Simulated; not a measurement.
# PbTiO3, a composed functional: a self-consistent calculation at fixed positions

Program: an electronic-structure code (development build), plane waves with its own PAW datasets. The cell is strained, with displaced atoms. It was generated, and needn't be a real material.

## Input

Lengths are in Å, energies in eV and positions fractional. Keys for the starting density, mixing and convergence are left out.

```yaml
crystal:
  lattice:
    - [3.889499, 0.005283, 0.012397]
    - [0.005283, 3.882471, -0.012833]
    - [0.012397, -0.012833, 3.862104]
  atoms:
    - { symbol: Pb, position: [0.969016, 0.007726, 0.974974] }
    - { symbol: Ti, position: [0.463808, 0.487239, 0.485662], spin: 1.0 }
    - { symbol: O, position: [0.979298, 0.458178, 0.530408] }
    - { symbol: O, position: [0.50853, 0.038937, 0.520029] }
    - { symbol: O, position: [0.461259, 0.462521, 0.982066] }
kpoints:
  mp_grid: { grid: [3, 3, 3], shift: [0, 0, 0] }
magnetization:
  spin_polarized: true
scf:
  occupations: { method: fermi_dirac }
hamiltonian:
  pseudopotentials: { kind: paw }
  xc:
    exchange: pbe
    correlation: pbe
    exx: [{ coeff: 0.158, omega: 0.636 }, { coeff: 0.097 }]
basis:
  ecutwfc: 420
```

## Result

The hybrid ran on the mesh above. Its free energy and density were then corrected to a 5×5×5 mesh, by adding the change that a PBE run showed between the two meshes.

- Free energy: -16112.0100 eV per cell, -3222.4020 eV per atom (its zero depends on the PAW datasets)
- Valence electrons: 44
- k-points at the start of the run: 14
- Spin: collinear, with every site's spin moment under 0.01 μB

Electrons near each atom are the smooth valence density's integral over a sphere (radii in Å: Pb 1.40, Ti 1.40, O 0.95). The spheres may overlap, only waves up to 11 Å⁻¹ are summed, and the values aren't ionic charges.

| Atom | Electrons |
|---|---|
| Pb 1 | 11.84 |
| Ti 2 | 12.34 |
| O 3 | 5.77 |
| O 4 | 5.80 |
| O 5 | 5.77 |

Long-wave Fourier components of the smooth valence density, as the integral over the cell of the density times exp(-iG·r), in electrons:

| h k l | d, Å | Re | Im |
|---|---|---|---|
| 1 0 0 | 3.889 | -4.17 | -0.43 |
| 0 1 0 | 3.882 | -4.18 | -4.91 |
| 0 0 1 | 3.862 | -4.29 | 2.85 |
| 1 1 0 | 2.752 | 8.83 | 4.66 |
| 1 0 1 | 2.749 | 8.64 | 2.41 |
| 0 1 -1 | 2.747 | 8.67 | 0.49 |
| 1 -1 0 | 2.744 | 9.01 | 2.34 |
| 1 0 -1 | 2.732 | 9.28 | -0.41 |
| 0 1 1 | 2.729 | 9.49 | 2.28 |
| 1 -1 1 | 2.247 | 9.91 | 0.27 |
| 1 1 -1 | 2.241 | 9.60 | 1.36 |
| 1 1 1 | 2.241 | 9.55 | 0.62 |
| 1 -1 -1 | 2.227 | 10.0 | 1.07 |
| 2 0 0 | 1.945 | 16.3 | 5.37 |

This state isn't known to be the ground state. A hybrid can settle in a wrong state on a partly filled d or f shell, so these values are doubtful.
